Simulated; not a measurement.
# Mn2C4Rb2, r2SCAN with spin-orbit coupling: a self-consistent calculation at fixed positions

Program: an electronic-structure code (development build), plane waves with its own PAW datasets. The cell is a known structure type with other elements put in, at an estimated volume. It was generated, and needn't be a real material.

## Input

Lengths are in Å, energies in eV and positions fractional. Keys for the starting density, mixing and convergence are left out.

```yaml
crystal:
  lattice:
    - [5.01252, 0.0, 0.0]
    - [0.0, 5.01252, 0.0]
    - [0.0, 0.0, 8.430004]
  atoms:
    - { symbol: Mn, position: [0.5, 0.5, 0.0], spin: 4.5, spin_axis: [0.0, 0.0, 1.0] }
    - { symbol: Mn, position: [0.5, 0.5, 0.5], spin: 4.5, spin_axis: [0.0, 0.0, 1.0] }
    - { symbol: C, position: [0.1219, 0.5, 0.5] }
    - { symbol: C, position: [0.5, 0.1219, 0.0] }
    - { symbol: C, position: [0.8781, 0.5, 0.5] }
    - { symbol: C, position: [0.5, 0.8781, 0.0] }
    - { symbol: Rb, position: [0.0, 0.0, 0.25] }
    - { symbol: Rb, position: [0.0, 0.0, 0.75] }
kpoints:
  mp_grid: { grid: [4, 4, 2], shift: [0.5, 0.5, 0.0] }
magnetization:
  noncollinear: true
  spin_orbit: true
scf:
  occupations: { method: fermi_dirac }
hamiltonian:
  pseudopotentials: { kind: paw_fr }
  xc: r2scan
basis:
  ecutwfc: 500
```

## Result

- Free energy: -15356.4939 eV per cell, -1919.5617 eV per atom (its zero depends on the PAW datasets)
- Energy extrapolated to zero smearing: -15356.4392 eV per cell
- Valence electrons: 64
- k-points at the start of the run: 6
- Spin: spinor wavefunctions
- Total spin moment of the cell: about (0.0, 0.0, 8.0) μB

Electrons near each atom are the smooth valence density's integral over a sphere (radii in Å: Mn 1.40, C 1.06, Rb 1.40). The spheres may overlap, only waves up to 11 Å⁻¹ are summed, and the values aren't ionic charges. The spin moments are the program's own, under a smooth weight round each atom that overlaps its neighbours', so an atom can show some of a neighbour's spin and they needn't add up to the total.

| Atom | Electrons | Spin moment (x, y, z), μB |
|---|---|---|
| Mn 1 | 14.53 | 0.00, 0.00, 3.60 |
| Mn 2 | 14.53 | 0.00, 0.00, 3.60 |
| C 3 | 4.42 | 0.00, 0.00, 0.20 |
| C 4 | 4.42 | 0.00, 0.00, 0.20 |
| C 5 | 4.42 | 0.00, 0.00, 0.20 |
| C 6 | 4.42 | 0.00, 0.00, 0.20 |
| Rb 7 | 7.45 | 0.00, 0.00, -0.01 |
| Rb 8 | 7.45 | 0.00, 0.00, -0.01 |

Long-wave Fourier components of the smooth valence density, as its integral over the cell times exp(-iG·r), in electrons:

| h k l | d, Å | Re | Im |
|---|---|---|---|
| 0 1 0 | 5.013 | -14.7 | 0.00 |
| 1 0 0 | 5.013 | -14.7 | 0.00 |
| 0 1 1 | 4.308 | 11.0 | 0.00 |
| 0 1 -1 | 4.308 | 11.0 | 0.00 |
| 1 0 1 | 4.308 | -11.0 | 0.00 |
| 1 0 -1 | 4.308 | -11.0 | 0.00 |
| 0 0 2 | 4.215 | 25.0 | 0.00 |
| 1 1 0 | 3.544 | 24.7 | 0.00 |
| 1 -1 0 | 3.544 | 24.7 | 0.00 |
| 0 1 2 | 3.226 | -32.0 | 0.00 |
| 0 1 -2 | 3.226 | -32.0 | 0.00 |
| 1 0 2 | 3.226 | -32.0 | 0.00 |
| 1 0 -2 | 3.226 | -32.0 | 0.00 |
| 1 1 2 | 2.713 | 6.11 | 0.00 |

This state isn't known to be the ground state.
